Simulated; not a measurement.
# Pt2Bi2F2Ca2, PBE: a self-consistent calculation at fixed positions

Program: an electronic-structure code (development build), plane waves with its own PAW datasets. The cell is a known structure type with other elements put in, then strained and with its atoms displaced. It was generated, and needn't be a real material.

## Input

Lengths are in Å, energies in eV and positions fractional. Keys for the starting density, mixing and convergence are left out.

```yaml
crystal:
  lattice:
    - [2.694888, 2.70743, -0.027477]
    - [2.696234, -2.708776, -0.010581]
    - [0.096494, 0.042841, -13.4947]
  atoms:
    - { symbol: Pt, position: [0.232294, 0.176563, 0.011232] }
    - { symbol: Pt, position: [0.737405, 0.74957, 0.002325] }
    - { symbol: Bi, position: [0.231331, 0.682518, 0.905127] }
    - { symbol: Bi, position: [0.722384, 0.231201, 0.097589] }
    - { symbol: F, position: [0.253201, 0.302019, 0.506464] }
    - { symbol: F, position: [0.757411, 0.76737, 0.505958] }
    - { symbol: Ca, position: [0.219808, 0.749395, 0.60036] }
    - { symbol: Ca, position: [0.723673, 0.214123, 0.408192] }
kpoints:
  mp_grid: { grid: [5, 5, 2], shift: [0.5, 0.5, 0.5] }
magnetization:
  spin_polarized: false
scf:
  occupations: { method: fermi_dirac, width: 0.0202 }
  lower_state_search: "off"
hamiltonian:
  pseudopotentials: { kind: paw }
  xc: pbe
basis:
  ecutwfc: 420
```

## Result

- Free energy: -55082.3896 eV per cell, -6885.2987 eV per atom (its zero depends on the PAW datasets)
- Energy extrapolated to zero smearing: -55082.3852 eV per cell
- Valence electrons: 100
- k-points at the start of the run: 25
- Spin: not polarised

Electrons near each atom are the smooth valence density's integral over a sphere (radii in Å: Pt 1.40, Bi 1.40, F 0.96, Ca 1.40). The spheres may overlap, only waves up to 11 Å⁻¹ are summed, and the values aren't ionic charges.

| Atom | Electrons |
|---|---|
| Pt 1 | 18.39 |
| Pt 2 | 18.37 |
| Bi 3 | 13.78 |
| Bi 4 | 14.17 |
| F 5 | 6.75 |
| F 6 | 6.76 |
| Ca 7 | 8.51 |
| Ca 8 | 8.46 |

Long-wave Fourier components of the smooth valence density, as its integral over the cell times exp(-iG·r), in electrons:

| h k l | d, Å | Re | Im |
|---|---|---|---|
| 0 0 1 | 13.493 | 29.2 | -0.73 |
| 0 0 2 | 6.747 | 60.5 | -4.26 |
| 0 0 3 | 4.498 | 13.7 | -2.27 |
| 0 1 0 | 3.822 | 2.99 | 1.01 |
| 1 0 0 | 3.820 | 0.18 | -0.04 |
| 1 0 1 | 3.689 | 17.0 | 2.50 |
| 0 1 1 | 3.683 | -14.7 | -3.53 |
| 0 1 -1 | 3.672 | 21.5 | 4.68 |
| 1 0 -1 | 3.661 | -17.4 | -3.06 |
| 0 0 4 | 3.373 | 12.8 | -4.46 |
| 1 0 2 | 3.345 | 4.17 | 0.66 |
| 0 1 2 | 3.333 | -2.12 | -2.60 |
| 0 1 -2 | 3.317 | 9.29 | 4.81 |
| 1 0 -2 | 3.304 | -3.40 | 0.24 |

This state isn't known to be the ground state.
